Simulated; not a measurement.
# MnLa, PBE: a self-consistent calculation at fixed positions

Program: an electronic-structure code (development build), plane waves with its own PAW datasets. The cell is a known structure type with other elements put in, at an estimated volume. It was generated, and needn't be a real material.

## Input

Lengths are in Å, energies in eV and positions fractional. Keys for the starting density, mixing and convergence are left out.

```yaml
crystal:
  lattice:
    - [0.0, 2.83165, 2.83165]
    - [2.83165, 0.0, 2.83165]
    - [2.83165, 2.83165, 0.0]
  atoms:
    - { symbol: Mn, position: [0.5, 0.5, 0.5] }
    - { symbol: La, position: [0.0, 0.0, 0.0] }
kpoints:
  mp_grid: { grid: [6, 6, 6], shift: [0.0, 0.0, 0.0] }
magnetization:
  spin_polarized: false
scf:
  occupations: { method: fermi_dirac, width: 0.0155 }
  lower_state_search: "off"
hamiltonian:
  pseudopotentials: { kind: paw }
  xc: pbe
basis:
  ecutwfc: 420
```

## Result

- Free energy: -10146.5792 eV per cell, -5073.2896 eV per atom (its zero depends on the PAW datasets)
- Energy extrapolated to zero smearing: -10146.5764 eV per cell
- Valence electrons: 26
- k-points at the start of the run: 16
- Spin: not polarised

Electrons near each atom are the smooth valence density's integral over a sphere (radii in Å: Mn 1.40, La 1.40). The spheres may overlap, only waves up to 11 Å⁻¹ are summed, and the values aren't ionic charges.

| Atom | Electrons |
|---|---|
| Mn 1 | 14.49 |
| La 2 | 8.48 |

Long-wave Fourier components of the smooth valence density, as its integral over the cell times exp(-iG·r), in electrons:

| h k l | d, Å | Re | Im |
|---|---|---|---|
| 0 0 1 | 3.270 | -6.35 | 0.00 |
| 0 1 0 | 3.270 | -6.35 | 0.00 |
| 1 0 0 | 3.270 | -6.35 | 0.00 |
| 1 1 1 | 3.270 | -6.35 | 0.00 |
| 0 1 1 | 2.832 | 13.6 | 0.00 |
| 1 0 1 | 2.832 | 13.6 | 0.00 |
| 1 1 0 | 2.832 | 13.6 | 0.00 |
| 0 1 -1 | 2.002 | 8.93 | 0.00 |
| 1 0 -1 | 2.002 | 8.93 | 0.00 |
| 1 1 2 | 2.002 | 8.93 | 0.00 |
| 1 2 1 | 2.002 | 8.93 | 0.00 |
| 1 -1 0 | 2.002 | 8.93 | 0.00 |
| 2 1 1 | 2.002 | 8.93 | 0.00 |
| 0 1 2 | 1.708 | -5.69 | 0.00 |

This state isn't known to be the ground state.
